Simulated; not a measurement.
# Ho2S4NaK, PBE: a self-consistent calculation at fixed positions

Program: an electronic-structure code (development build), plane waves with its own PAW datasets. The cell is a crystal's, with a point defect. It was generated, and needn't be a real material.

## Input

Lengths are in Å, energies in eV and positions fractional. Keys for the starting density, mixing and convergence are left out.

```yaml
crystal:
  lattice:
    - [6.063538, 3.584853, -0.031258]
    - [-2.012938, 3.570578, 0.04424]
    - [-0.067243, -2.333785, 6.79948]
  atoms:
    - { symbol: Ho, position: [0.00479, 0.023929, 0.009017] }
    - { symbol: Ho, position: [0.509773, 0.501979, 0.997359] }
    - { symbol: S, position: [0.134305, 0.407378, 0.779808] }
    - { symbol: S, position: [0.636792, 0.879174, 0.75191] }
    - { symbol: S, position: [0.371413, 0.115801, 0.234813] }
    - { symbol: S, position: [0.869142, 0.597123, 0.222323] }
    - { symbol: Na, position: [0.238513, 0.747282, 0.49795] }
    - { symbol: K, position: [0.752563, 0.286276, 0.518927] }
kpoints:
  mp_grid: { grid: [3, 5, 3], shift: [0.0, 0.0, 0.5] }
magnetization:
  spin_polarized: false
scf:
  occupations: { method: fermi_dirac }
  lower_state_search: "off"
hamiltonian:
  pseudopotentials: { kind: paw }
  xc: pbe
basis:
  ecutwfc: 420
```

## Result

- Free energy: -29279.2492 eV per cell, -3659.9061 eV per atom (its zero depends on the PAW datasets)
- Energy extrapolated to zero smearing: -29278.5483 eV per cell
- Valence electrons: 84
- k-points at the start of the run: 23
- Spin: not polarised

Electrons near each atom are the smooth valence density's integral over a sphere (radii in Å: Ho 1.40, S 1.32, Na 1.40, K 1.40). The spheres may overlap, only waves up to 11 Å⁻¹ are summed, and the values aren't ionic charges.

| Atom | Electrons |
|---|---|
| Ho 1 | 18.84 |
| Ho 2 | 18.80 |
| S 3 | 5.31 |
| S 4 | 5.32 |
| S 5 | 5.29 |
| S 6 | 5.35 |
| Na 7 | 8.21 |
| K 8 | 7.95 |

Long-wave Fourier components of the smooth valence density, as its integral over the cell times exp(-iG·r), in electrons:

| h k l | d, Å | Re | Im |
|---|---|---|---|
| 1 0 0 | 6.929 | 0.74 | 0.28 |
| 0 0 1 | 6.815 | 24.0 | 0.09 |
| 1 0 -1 | 5.361 | 1.27 | 2.11 |
| 1 0 1 | 4.476 | -0.95 | -0.01 |
| 0 1 0 | 3.948 | -2.42 | -0.74 |
| 0 1 -1 | 3.901 | 0.76 | -2.27 |
| 1 1 -1 | 3.512 | 17.4 | -3.02 |
| 1 -1 0 | 3.473 | 15.9 | -0.53 |
| 2 0 0 | 3.465 | 15.4 | -3.47 |
| 0 0 2 | 3.408 | 29.1 | -2.78 |
| 1 1 0 | 3.389 | 28.5 | -4.22 |
| 2 0 -1 | 3.339 | 28.5 | 0.00 |
| 1 0 -2 | 3.300 | -1.78 | 0.52 |
| 1 -1 1 | 3.296 | 28.6 | 1.45 |

This state isn't known to be the ground state.
